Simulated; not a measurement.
# KTiB2O6, RPBE: a self-consistent calculation at fixed positions

Program: an electronic-structure code (development build), plane waves with its own PAW datasets. The cell is a known structure type with other elements put in, at an estimated volume. It was generated, and needn't be a real material.

## Input

Lengths are in Å, energies in eV and positions fractional. Keys for the starting density, mixing and convergence are left out.

```yaml
crystal:
  lattice:
    - [2.53785504, 4.39569236, 0.0]
    - [-2.53785504, 4.39569236, 0.0]
    - [-2.53785504, 1.46522741, 5.52152863]
  atoms:
    - { symbol: K, position: [0.0, 0.0, 0.0] }
    - { symbol: Ti, position: [0.5, 0.0, 0.5] }
    - { symbol: B, position: [0.7658, 0.4684, 0.2974] }
    - { symbol: B, position: [0.2342, 0.5316, 0.7026] }
    - { symbol: O, position: [0.0767, 0.2869, 0.2905] }
    - { symbol: O, position: [0.6364, 0.7862, 0.2905] }
    - { symbol: O, position: [0.5774, 0.3459, 0.2905] }
    - { symbol: O, position: [0.9233, 0.7131, 0.7095] }
    - { symbol: O, position: [0.3636, 0.2138, 0.7095] }
    - { symbol: O, position: [0.4226, 0.6541, 0.7095] }
kpoints:
  mp_grid: { grid: [4, 5, 3], shift: [0.0, 0.0, 0.5] }
magnetization:
  spin_polarized: false
scf:
  occupations: { method: gaussian, width: 0.1055 }
  lower_state_search: "off"
hamiltonian:
  pseudopotentials: { kind: paw }
  xc: rpbe
basis:
  ecutwfc: 420
```

## Result

- Free energy: -7784.0314 eV per cell, -778.4031 eV per atom (its zero depends on the PAW datasets)
- Energy extrapolated to zero smearing: -7784.0203 eV per cell
- Valence electrons: 63
- k-points at the start of the run: 31
- Spin: not polarised

Electrons near each atom are the smooth valence density's integral over a sphere (radii in Å: K 1.40, Ti 1.40, B 1.15, O 0.95). The spheres may overlap, only waves up to 11 Å⁻¹ are summed, and the values aren't ionic charges.

| Atom | Electrons |
|---|---|
| K 1 | 7.84 |
| Ti 2 | 11.95 |
| B 3 | 5.19 |
| B 4 | 5.19 |
| O 5 | 5.84 |
| O 6 | 5.84 |
| O 7 | 5.84 |
| O 8 | 5.84 |
| O 9 | 5.84 |
| O 10 | 5.84 |

Long-wave Fourier components of the smooth valence density, as its integral over the cell times exp(-iG·r), in electrons:

| h k l | d, Å | Re | Im |
|---|---|---|---|
| 0 0 1 | 5.521 | -12.3 | 0.00 |
| 0 1 1 | 4.249 | -8.90 | 0.00 |
| 1 1 0 | 4.249 | -8.90 | 0.00 |
| 1 0 0 | 4.249 | -8.90 | 0.00 |
| 1 0 -1 | 3.883 | 5.56 | 0.00 |
| 1 1 1 | 3.883 | 5.56 | 0.00 |
| 0 1 0 | 3.883 | 5.56 | 0.00 |
| 0 1 2 | 3.014 | 22.5 | 0.00 |
| 1 0 1 | 3.014 | 22.5 | 0.00 |
| 1 1 -1 | 3.014 | 22.5 | 0.00 |
| 0 0 2 | 2.761 | -12.6 | 0.00 |
| 1 0 -2 | 2.646 | 6.73 | 0.00 |
| 1 1 2 | 2.646 | 6.73 | 0.00 |
| 0 1 -1 | 2.646 | 6.73 | 0.00 |

This state isn't known to be the ground state.
